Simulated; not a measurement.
# Zn2CaIn2, a composed functional: a self-consistent calculation at fixed positions

Program: an electronic-structure code (development build), plane waves with its own PAW datasets. The cell is a known structure type with other elements put in, at an estimated volume, with no exact symmetry. It was generated, and needn't be a real material.

## Input

Lengths are in Å, energies in eV and positions fractional. Keys for the starting density, mixing and convergence are left out.

```yaml
crystal:
  lattice:
    - [4.37392586, -0.04417885, 0.00683179]
    - [-2.22522216, 3.80637772, -0.00794534]
    - [0.01148235, -0.00878971, 7.40175745]
  atoms:
    - { symbol: Zn, position: [0.36581, 0.682999, 0.645059] }
    - { symbol: Zn, position: [0.683572, 0.33653, 0.297418] }
    - { symbol: Ca, position: [0.996269, 0.956123, 0.982925] }
    - { symbol: In, position: [0.280557, 0.553039, 0.260889] }
    - { symbol: In, position: [0.748323, 0.359326, 0.763114] }
kpoints:
  mp_grid: { grid: [3, 3, 2], shift: [0, 0, 0] }
magnetization:
  spin_polarized: false
scf:
  occupations: { method: fermi_dirac, width: 0.0113 }
hamiltonian:
  pseudopotentials: { kind: paw }
  xc: { exchange: pbe, correlation: pbe, exx: { coeff: 0.099 } }
basis:
  ecutwfc: 420
```

## Result

The hybrid ran on the mesh above. Its free energy and density were then corrected to a 5×5×3 mesh, by adding the change that a PBE run showed between the two meshes.

- Free energy: -19652.0986 eV per cell, -3930.4197 eV per atom (its zero depends on the PAW datasets)
- Valence electrons: 60
- k-points at the start of the run: 10
- Spin: not polarised

Electrons near each atom are the smooth valence density's integral over a sphere (radii in Å: Zn 1.40, Ca 1.40, In 1.40). The spheres may overlap, only waves up to 11 Å⁻¹ are summed, and the values aren't ionic charges.

| Atom | Electrons |
|---|---|
| Zn 1 | 11.19 |
| Zn 2 | 11.41 |
| Ca 3 | 8.48 |
| In 4 | 11.70 |
| In 5 | 11.60 |

Long-wave Fourier components of the smooth valence density, as its integral over the cell times exp(-iG·r), in electrons:

| h k l | d, Å | Re | Im |
|---|---|---|---|
| 0 0 1 | 7.402 | -1.26 | -0.93 |
| 1 -1 0 | 3.820 | -11.0 | 2.36 |
| 0 1 0 | 3.784 | -16.6 | -1.67 |
| 1 0 0 | 3.754 | -5.18 | 1.88 |
| 0 0 2 | 3.701 | -21.3 | 0.27 |
| 1 -1 1 | 3.400 | 9.37 | -7.96 |
| 1 -1 -1 | 3.389 | 8.92 | -2.81 |
| 0 1 -1 | 3.372 | 14.3 | -6.64 |
| 0 1 1 | 3.366 | 4.51 | 2.93 |
| 1 0 1 | 3.350 | 7.50 | 3.98 |
| 1 0 -1 | 3.346 | 14.0 | 2.18 |
| 1 -1 2 | 2.663 | 25.9 | 0.62 |
| 1 -1 -2 | 2.653 | 4.68 | -0.67 |
| 0 1 -2 | 2.649 | 8.44 | 7.70 |

This state isn't known to be the ground state.
